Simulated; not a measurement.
# Lu2Pd2, r2SCAN: a self-consistent calculation at fixed positions

Program: an electronic-structure code (development build), plane waves with its own PAW datasets. The cell is strained, with displaced atoms. It was generated, and needn't be a real material.

## Input

Lengths are in Å, energies in eV and positions fractional. Keys for the starting density, mixing and convergence are left out.

```yaml
crystal:
  lattice:
    - [6.823469, -0.209332, -0.043424]
    - [-0.104666, 3.431832, 0.091004]
    - [-0.021712, 0.091004, 3.468684]
  atoms:
    - { symbol: Lu, position: [0.005232, 0.016728, 0.017202] }
    - { symbol: Lu, position: [0.49437, 0.936631, 0.027605] }
    - { symbol: Pd, position: [0.234659, 0.48126, 0.469665] }
    - { symbol: Pd, position: [0.733338, 0.477496, 0.495724] }
kpoints:
  mp_grid: { grid: [3, 5, 5], shift: [0.5, 0.5, 0.0] }
magnetization:
  spin_polarized: false
scf:
  occupations: { method: fermi_dirac }
  lower_state_search: "off"
hamiltonian:
  pseudopotentials: { kind: paw }
  xc: r2scan
basis:
  ecutwfc: 500
```

## Result

- Free energy: -43462.4463 eV per cell, -10865.6116 eV per atom (its zero depends on the PAW datasets)
- Energy extrapolated to zero smearing: -43462.3994 eV per cell
- Valence electrons: 86
- k-points at the start of the run: 38
- Spin: not polarised

Electrons near each atom are the smooth valence density's integral over a sphere (radii in Å: Lu 1.40, Pd 1.40). The spheres may overlap, only waves up to 11 Å⁻¹ are summed, and the values aren't ionic charges.

| Atom | Electrons |
|---|---|
| Lu 1 | 22.90 |
| Lu 2 | 22.90 |
| Pd 3 | 17.45 |
| Pd 4 | 17.36 |

Long-wave Fourier components of the smooth valence density, as its integral over the cell times exp(-iG·r), in electrons:

| h k l | d, Å | Re | Im |
|---|---|---|---|
| 1 0 0 | 6.814 | -0.14 | -1.57 |
| 0 0 1 | 3.465 | 11.0 | -8.05 |
| 0 1 0 | 3.424 | 9.78 | 1.89 |
| 2 0 0 | 3.407 | 11.5 | -5.07 |
| 1 -1 0 | 3.136 | 0.92 | 7.51 |
| 1 0 -1 | 3.101 | 2.41 | -2.35 |
| 1 0 1 | 3.076 | -1.83 | -0.46 |
| 1 1 0 | 2.987 | 1.77 | -9.43 |
| 0 1 1 | 2.501 | 48.8 | 4.81 |
| 2 -1 0 | 2.492 | 49.1 | -2.88 |
| 2 0 -1 | 2.442 | 48.5 | 6.00 |
| 2 0 1 | 2.417 | 47.4 | 1.69 |
| 1 -1 -1 | 2.388 | -1.35 | 5.63 |
| 0 1 -1 | 2.374 | 45.4 | 8.33 |

This state isn't known to be the ground state.
